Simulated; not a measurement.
# Ca2Cd2Sb2, a composed functional: a self-consistent calculation at fixed positions

Program: an electronic-structure code (development build), plane waves with its own PAW datasets. The cell is a known structure type with other elements put in, at an estimated volume. It was generated, and needn't be a real material.

## Input

Lengths are in Å, energies in eV and positions fractional. Keys for the starting density, mixing and convergence are left out.

```yaml
crystal:
  lattice:
    - [4.937559, 0.0, 0.0]
    - [-2.468779, 4.276053, 0.0]
    - [0.0, 0.0, 8.09102]
  atoms:
    - { symbol: Ca, position: [0.0, 0.0, 0.247] }
    - { symbol: Ca, position: [0.0, 0.0, 0.747] }
    - { symbol: Cd, position: [0.3333, 0.6667, 0.0518] }
    - { symbol: Cd, position: [0.6666, 0.3333, 0.5518] }
    - { symbol: Sb, position: [0.3333, 0.6667, 0.467] }
    - { symbol: Sb, position: [0.6666, 0.3333, 0.967] }
kpoints:
  mp_grid: { grid: [3, 3, 1], shift: [0, 0, 0] }
magnetization:
  spin_polarized: false
scf:
  occupations: { method: gaussian, width: 0.0474 }
hamiltonian:
  pseudopotentials: { kind: paw }
  xc:
    exchange: pbe
    correlation: pbe
    exx: { coeff: 0.146, omega: 0.297 }
basis:
  ecutwfc: 420
```

## Result

The hybrid ran on the mesh above. Its free energy and density were then corrected to a 4×4×3 mesh, by adding the change that a PBE run showed between the two meshes.

- Free energy: -33124.6938 eV per cell, -5520.7823 eV per atom (its zero depends on the PAW datasets)
- Valence electrons: 90
- k-points at the start of the run: 4
- Spin: not polarised

Electrons near each atom are the smooth valence density's integral over a sphere (radii in Å: Ca 1.40, Cd 1.40, Sb 1.40). The spheres may overlap, only waves up to 11 Å⁻¹ are summed, and the values aren't ionic charges.

| Atom | Electrons |
|---|---|
| Ca 1 | 8.35 |
| Ca 2 | 8.35 |
| Cd 3 | 18.77 |
| Cd 4 | 18.77 |
| Sb 5 | 13.12 |
| Sb 6 | 13.12 |

Long-wave Fourier components of the smooth valence density, as its integral over the cell times exp(-iG·r), in electrons:

| h k l | d, Å | Re | Im |
|---|---|---|---|
| 0 1 0 | 4.276 | -13.3 | 0.00 |
| 1 0 0 | 4.276 | -13.3 | -0.01 |
| 1 -1 0 | 4.276 | -13.3 | -0.01 |
| 0 0 2 | 4.045 | 31.6 | -10.9 |
| 0 1 1 | 3.781 | 12.3 | 7.33 |
| 0 1 -1 | 3.781 | -12.3 | 7.33 |
| 1 0 1 | 3.781 | -12.3 | -7.35 |
| 1 0 -1 | 3.781 | 12.3 | -7.34 |
| 1 -1 1 | 3.781 | 12.3 | 7.35 |
| 1 -1 -1 | 3.781 | -12.3 | 7.34 |
| 0 1 2 | 2.939 | -29.4 | 4.14 |
| 0 1 -2 | 2.939 | -29.4 | -4.14 |
| 1 0 2 | 2.939 | -29.4 | 4.14 |
| 1 0 -2 | 2.939 | -29.4 | -4.15 |

This state isn't known to be the ground state.
